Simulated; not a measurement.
# Cl2N2Zr2P3Sc3, PBE: a self-consistent calculation at fixed positions

Program: an electronic-structure code (development build), plane waves with its own PAW datasets. The cell is a stack of two films. It was generated, and needn't be a real material.

## Input

Lengths are in Å, energies in eV and positions fractional. Keys for the starting density, mixing and convergence are left out.

```yaml
crystal:
  lattice:
    - [3.761581, 0.073207, 0.029436]
    - [1.817391, -3.208725, 0.042546]
    - [0.148918, -0.16256, 18.911739]
  atoms:
    - { symbol: Cl, position: [0.718878, 0.43463, 0.080648] }
    - { symbol: Cl, position: [0.723057, 0.452483, 0.404835] }
    - { symbol: "N", position: [0.346416, 0.097941, 0.287081] }
    - { symbol: "N", position: [0.089758, 0.764176, 0.183196] }
    - { symbol: Zr, position: [0.461893, 0.078971, 0.179088] }
    - { symbol: Zr, position: [0.074552, 0.746572, 0.305541] }
    - { symbol: P, position: [0.761234, 0.590861, 0.60221] }
    - { symbol: P, position: [0.023187, 0.946198, 0.787887] }
    - { symbol: P, position: [0.373314, 0.236823, 0.95317] }
    - { symbol: Sc, position: [0.045276, 0.946147, 0.52587] }
    - { symbol: Sc, position: [0.380139, 0.243709, 0.698912] }
    - { symbol: Sc, position: [0.690867, 0.616282, 0.865525] }
kpoints:
  mp_grid: { grid: [5, 6, 1], shift: [0.5, 0.0, 0.0] }
magnetization:
  spin_polarized: false
scf:
  occupations: { method: fermi_dirac }
  lower_state_search: "off"
hamiltonian:
  pseudopotentials: { kind: paw }
  xc: pbe
basis:
  ecutwfc: 420
```

## Result

- Free energy: -19983.3625 eV per cell, -1665.2802 eV per atom (its zero depends on the PAW datasets)
- Energy extrapolated to zero smearing: -19983.2376 eV per cell
- Valence electrons: 96
- k-points at the start of the run: 16
- Spin: not polarised

Electrons near each atom are the smooth valence density's integral over a sphere (radii in Å: Cl 1.28, N 1.02, Zr 1.40, P 1.39, Sc 1.40). The spheres may overlap, only waves up to 11 Å⁻¹ are summed, and the values aren't ionic charges.

| Atom | Electrons |
|---|---|
| Cl 1 | 6.21 |
| Cl 2 | 6.25 |
| N 3 | 5.05 |
| N 4 | 4.93 |
| Zr 5 | 10.30 |
| Zr 6 | 10.26 |
| P 7 | 4.62 |
| P 8 | 4.63 |
| P 9 | 4.13 |
| Sc 10 | 9.54 |
| Sc 11 | 9.42 |
| Sc 12 | 9.61 |

Long-wave Fourier components of the smooth valence density, as its integral over the cell times exp(-iG·r), in electrons:

| h k l | d, Å | Re | Im |
|---|---|---|---|
| 0 0 1 | 18.908 | -2.65 | -8.98 |
| 0 0 2 | 9.454 | -15.7 | -1.48 |
| 0 0 3 | 6.303 | -7.85 | 8.78 |
| 0 0 4 | 4.727 | -3.06 | -1.19 |
| 0 0 5 | 3.782 | -11.5 | 5.08 |
| 1 0 0 | 3.309 | -0.89 | -1.64 |
| 1 0 1 | 3.263 | -15.9 | 1.17 |
| 1 0 -1 | 3.257 | -4.89 | 8.16 |
| 0 1 0 | 3.243 | 3.63 | 2.06 |
| 0 1 1 | 3.206 | -0.69 | -7.41 |
| 1 1 0 | 3.198 | -1.94 | 1.22 |
| 0 1 -1 | 3.187 | -10.6 | 4.34 |
| 1 1 1 | 3.165 | -2.61 | -5.02 |
| 0 0 6 | 3.151 | 9.65 | -10.7 |

This state isn't known to be the ground state.
